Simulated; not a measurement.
# FeKTe3, PBE: a self-consistent calculation at fixed positions

Program: an electronic-structure code (development build), plane waves with its own PAW datasets. The cell is a known structure type with other elements put in, then strained and with its atoms displaced. It was generated, and needn't be a real material.

## Input

Lengths are in Å, energies in eV and positions fractional. Keys for the starting density, mixing and convergence are left out.

```yaml
crystal:
  lattice:
    - [5.034046, -0.023381, 0.026057]
    - [-0.023381, 4.84706, 0.053593]
    - [0.026057, 0.053593, 5.130017]
  atoms:
    - { symbol: Fe, position: [0.999491, 0.008798, 0.994544] }
    - { symbol: K, position: [0.505372, 0.529648, 0.504071] }
    - { symbol: Te, position: [0.489908, 0.002482, 0.013247] }
    - { symbol: Te, position: [0.996693, 0.503422, 0.970345] }
    - { symbol: Te, position: [0.004051, 0.993915, 0.514713] }
kpoints:
  mp_grid: { grid: [4, 4, 4], shift: [0.5, 0.0, 0.0] }
magnetization:
  spin_polarized: false
scf:
  occupations: { method: fermi_dirac }
  lower_state_search: "off"
hamiltonian:
  pseudopotentials: { kind: paw }
  xc: pbe
basis:
  ecutwfc: 420
```

## Result

- Free energy: -26957.5506 eV per cell, -5391.5101 eV per atom (its zero depends on the PAW datasets)
- Energy extrapolated to zero smearing: -26957.4287 eV per cell
- Valence electrons: 73
- k-points at the start of the run: 32
- Spin: not polarised

Electrons near each atom are the smooth valence density's integral over a sphere (radii in Å: Fe 1.40, K 1.40, Te 1.40). The spheres may overlap, only waves up to 11 Å⁻¹ are summed, and the values aren't ionic charges.

| Atom | Electrons |
|---|---|
| Fe 1 | 16.18 |
| K 2 | 7.89 |
| Te 3 | 14.16 |
| Te 4 | 14.21 |
| Te 5 | 14.16 |

Long-wave Fourier components of the smooth valence density, as its integral over the cell times exp(-iG·r), in electrons:

| h k l | d, Å | Re | Im |
|---|---|---|---|
| 0 0 1 | 5.129 | 19.8 | 3.19 |
| 1 0 0 | 5.034 | 20.0 | -0.60 |
| 0 1 0 | 4.846 | 19.8 | 1.08 |
| 1 0 1 | 3.611 | 7.37 | 3.85 |
| 1 0 -1 | 3.574 | 7.50 | -4.52 |
| 0 1 1 | 3.561 | 7.50 | -3.72 |
| 1 -1 0 | 3.508 | 7.44 | -0.37 |
| 0 1 -1 | 3.485 | 7.62 | -0.52 |
| 1 1 0 | 3.474 | 7.33 | -2.26 |
| 1 1 1 | 2.907 | -20.6 | 0.35 |
| 1 -1 -1 | 2.907 | -20.6 | -1.04 |
| 1 -1 1 | 2.884 | -20.4 | -0.15 |
| 1 1 -1 | 2.847 | -20.1 | -0.53 |
| 0 0 2 | 2.564 | 38.0 | 0.65 |

This state isn't known to be the ground state.
